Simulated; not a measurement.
# Ca3FP, a composed functional: a self-consistent calculation at fixed positions

Program: an electronic-structure code (development build), plane waves with its own PAW datasets. The cell is a known structure type with other elements put in, then strained and with its atoms displaced. It was generated, and needn't be a real material.

## Input

Lengths are in Å, energies in eV and positions fractional. Keys for the starting density, mixing and convergence are left out.

```yaml
crystal:
  lattice:
    - [4.706209, -0.013746, -0.001248]
    - [-0.013746, 4.709021, 0.006266]
    - [-0.001248, 0.006266, 4.692376]
  atoms:
    - { symbol: Ca, position: [0.95035, 0.475604, 0.528203] }
    - { symbol: Ca, position: [0.48238, 0.997799, 0.503159] }
    - { symbol: Ca, position: [0.484315, 0.49097, 0.006137] }
    - { symbol: F, position: [0.51113, 0.467589, 0.513172] }
    - { symbol: P, position: [0.031382, 0.002665, 0.999621] }
kpoints:
  mp_grid: { grid: [2, 2, 2], shift: [0, 0, 0] }
magnetization:
  spin_polarized: false
scf:
  occupations: { method: fermi_dirac, width: 0.0102 }
hamiltonian:
  pseudopotentials: { kind: paw }
  xc:
    exchange: pbe
    correlation: pbe
    exx: [{ coeff: 0.34, omega: 1.039 }, { coeff: 0.113 }]
basis:
  ecutwfc: 420
```

## Result

The hybrid ran on the mesh above. Its free energy and density were then corrected to a 4×4×4 mesh, by adding the change that a PBE run showed between the two meshes.

- Free energy: -7019.8337 eV per cell, -1403.9667 eV per atom (its zero depends on the PAW datasets)
- Valence electrons: 42
- k-points at the start of the run: 8
- Spin: not polarised

Electrons near each atom are the smooth valence density's integral over a sphere (radii in Å: Ca 1.40, F 0.96, P 1.39). The spheres may overlap, only waves up to 11 Å⁻¹ are summed, and the values aren't ionic charges.

| Atom | Electrons |
|---|---|
| Ca 1 | 8.67 |
| Ca 2 | 8.59 |
| Ca 3 | 8.59 |
| F 4 | 6.83 |
| P 5 | 4.24 |

Long-wave Fourier components of the smooth valence density, as its integral over the cell times exp(-iG·r), in electrons:

| h k l | d, Å | Re | Im |
|---|---|---|---|
| 0 1 0 | 4.709 | -10.0 | -2.82 |
| 1 0 0 | 4.706 | -10.6 | 0.49 |
| 0 0 1 | 4.692 | -10.1 | 1.71 |
| 1 -1 0 | 3.338 | 1.61 | -3.28 |
| 0 1 1 | 3.328 | 1.72 | 0.45 |
| 1 0 -1 | 3.324 | 2.43 | -3.29 |
| 1 0 1 | 3.322 | 1.67 | -1.96 |
| 0 1 -1 | 3.319 | 1.23 | 2.76 |
| 1 1 0 | 3.319 | 2.26 | -2.26 |
| 1 -1 -1 | 2.723 | 11.3 | 3.51 |
| 1 -1 1 | 2.717 | 11.8 | 1.96 |
| 1 1 1 | 2.712 | 11.2 | 2.08 |
| 1 1 -1 | 2.708 | 10.4 | 3.42 |
| 0 2 0 | 2.354 | 18.2 | 3.83 |

This state isn't known to be the ground state.
